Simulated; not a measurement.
# Pr2Ti2Ge2, PBEsol with spin-orbit coupling: a self-consistent calculation at fixed positions

Program: an electronic-structure code (development build), plane waves with its own PAW datasets. The cell is a known structure type with other elements put in, at an estimated volume. It was generated, and needn't be a real material.

## Input

Lengths are in Å, energies in eV and positions fractional. Keys for the starting density, mixing and convergence are left out.

```yaml
crystal:
  lattice:
    - [0.0, 4.24255956, 0.0]
    - [4.24255956, 0.0, 0.0]
    - [2.12127978, 2.12127978, -7.30184226]
  atoms:
    - { symbol: Pr, position: [0.5829, 0.5829, 0.8342], spin: 2, spin_axis: [0.99117, 0.13241, -0.00707] }
    - { symbol: Pr, position: [0.3329, 0.8329, 0.3342], spin: 2, spin_axis: [0.99117, 0.13241, -0.00707] }
    - { symbol: Ti, position: [0.1686, 0.1686, 0.6628], spin: 1, spin_axis: [0.99117, 0.13241, -0.00707] }
    - { symbol: Ti, position: [0.9186, 0.4186, 0.1628], spin: 1, spin_axis: [0.99117, 0.13241, -0.00707] }
    - { symbol: Ge, position: [0.0, 0.0, 0.0] }
    - { symbol: Ge, position: [0.75, 0.25, 0.5] }
kpoints:
  mp_grid: { grid: [5, 5, 3], shift: [0.0, 0.0, 0.0] }
magnetization:
  noncollinear: true
  spin_orbit: true
scf:
  occupations: { method: fermi_dirac }
hamiltonian:
  pseudopotentials: { kind: paw_fr }
  xc: pbesol
basis:
  ecutwfc: 420
```

## Result

- Free energy: -27152.9203 eV per cell, -4525.4867 eV per atom (its zero depends on the PAW datasets)
- Energy extrapolated to zero smearing: -27152.6240 eV per cell
- Valence electrons: 78
- k-points at the start of the run: 75
- Spin: spinor wavefunctions
- Total spin moment of the cell: about (4.5, -4.5, 0.0) μB

Electrons near each atom are the smooth valence density's integral over a sphere (radii in Å: Pr 1.40, Ti 1.40, Ge 1.40). The spheres may overlap, only waves up to 11 Å⁻¹ are summed, and the values aren't ionic charges. The spin moments are the program's own, under a smooth weight round each atom that overlaps its neighbours', so an atom can show some of a neighbour's spin and they needn't add up to the total.

| Atom | Electrons | Spin moment (x, y, z), μB |
|---|---|---|
| Pr 1 | 10.47 | 1.39, -1.29, 0.00 |
| Pr 2 | 10.47 | 1.28, -1.40, 0.00 |
| Ti 3 | 11.09 | 0.43, -0.43, 0.00 |
| Ti 4 | 11.09 | 0.43, -0.44, 0.00 |
| Ge 5 | 13.36 | 0.00, -0.01, 0.00 |
| Ge 6 | 13.36 | 0.01, 0.00, 0.00 |

Long-wave Fourier components of the smooth valence density, as its integral over the cell times exp(-iG·r), in electrons:

| h k l | d, Å | Re | Im |
|---|---|---|---|
| 0 1 0 | 4.074 | 4.89 | -12.6 |
| 0 1 1 | 4.074 | 4.89 | 12.6 |
| 1 0 0 | 4.074 | 12.6 | 4.89 |
| 1 0 1 | 4.074 | 12.6 | -4.89 |
| 0 0 2 | 3.651 | 6.88 | -2.52 |
| 0 1 2 | 3.198 | -3.98 | -8.76 |
| 0 1 -1 | 3.198 | -3.98 | 8.76 |
| 1 0 2 | 3.198 | 8.76 | -3.98 |
| 1 0 -1 | 3.198 | 8.76 | 3.98 |
| 1 1 0 | 2.775 | 16.5 | -20.1 |
| 1 1 2 | 2.775 | 16.5 | 20.1 |
| 1 -1 1 | 2.775 | 16.5 | 20.1 |
| 1 -1 -1 | 2.775 | 16.5 | -20.1 |
| 0 1 3 | 2.406 | 21.8 | 8.05 |

This state isn't known to be the ground state. An open f shell has many self-consistent states, and a run often ends in a higher one.
